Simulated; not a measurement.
# AuYb, a composed functional: a self-consistent calculation at fixed positions

Program: an electronic-structure code (development build), plane waves with its own PAW datasets. The cell is a known structure type with other elements put in, then strained and with its atoms displaced. It was generated, and needn't be a real material.

## Input

Lengths are in Å, energies in eV and positions fractional. Keys for the starting density, mixing and convergence are left out.

```yaml
crystal:
  lattice:
    - [3.525979, 0.004946, 0.001937]
    - [0.004946, 3.537687, 0.017572]
    - [0.001937, 0.017572, 3.534408]
  atoms:
    - { symbol: Au, position: [0.49277, 0.536893, 0.544257] }
    - { symbol: Yb, position: [0.007121, 0.027806, 0.992282] }
kpoints:
  mp_grid: { grid: [3, 3, 3], shift: [0, 0, 0] }
magnetization:
  spin_polarized: false
scf:
  occupations: { method: fermi_dirac }
hamiltonian:
  pseudopotentials: { kind: paw }
  xc: { exchange: pbe, correlation: pbe, exx: { coeff: 0.418 } }
basis:
  ecutwfc: 420
```

## Result

The hybrid ran on the mesh above. Its free energy and density were then corrected to a 5×5×5 mesh, by adding the change that a PBE run showed between the two meshes.

- Free energy: -26940.2468 eV per cell, -13470.1234 eV per atom (its zero depends on the PAW datasets)
- Valence electrons: 43
- k-points at the start of the run: 14
- Spin: not polarised

Electrons near each atom are the smooth valence density's integral over a sphere (radii in Å: Au 1.40, Yb 1.40). The spheres may overlap, only waves up to 11 Å⁻¹ are summed, and the values aren't ionic charges.

| Atom | Electrons |
|---|---|
| Au 1 | 17.97 |
| Yb 2 | 22.22 |

Long-wave Fourier components of the smooth valence density, as the integral over the cell of the density times exp(-iG·r), in electrons:

| h k l | d, Å | Re | Im |
|---|---|---|---|
| 0 1 0 | 3.538 | 4.76 | -0.06 |
| 0 0 1 | 3.534 | 5.17 | 4.57 |
| 1 0 0 | 3.526 | 4.65 | -1.42 |
| 0 1 1 | 2.513 | 23.2 | -6.63 |
| 1 1 0 | 2.501 | 23.9 | -5.00 |
| 1 0 1 | 2.498 | 24.1 | -2.19 |
| 1 0 -1 | 2.495 | 23.8 | 1.73 |
| 1 -1 0 | 2.494 | 23.9 | 4.55 |
| 0 1 -1 | 2.488 | 23.9 | -2.79 |
| 1 1 1 | 2.049 | 5.70 | 1.16 |
| 1 -1 -1 | 2.044 | 6.15 | -2.82 |
| 1 1 -1 | 2.034 | 4.69 | -3.92 |
| 1 -1 1 | 2.032 | 4.90 | 2.19 |
| 0 2 0 | 1.769 | 14.7 | -6.05 |

This state isn't known to be the ground state.
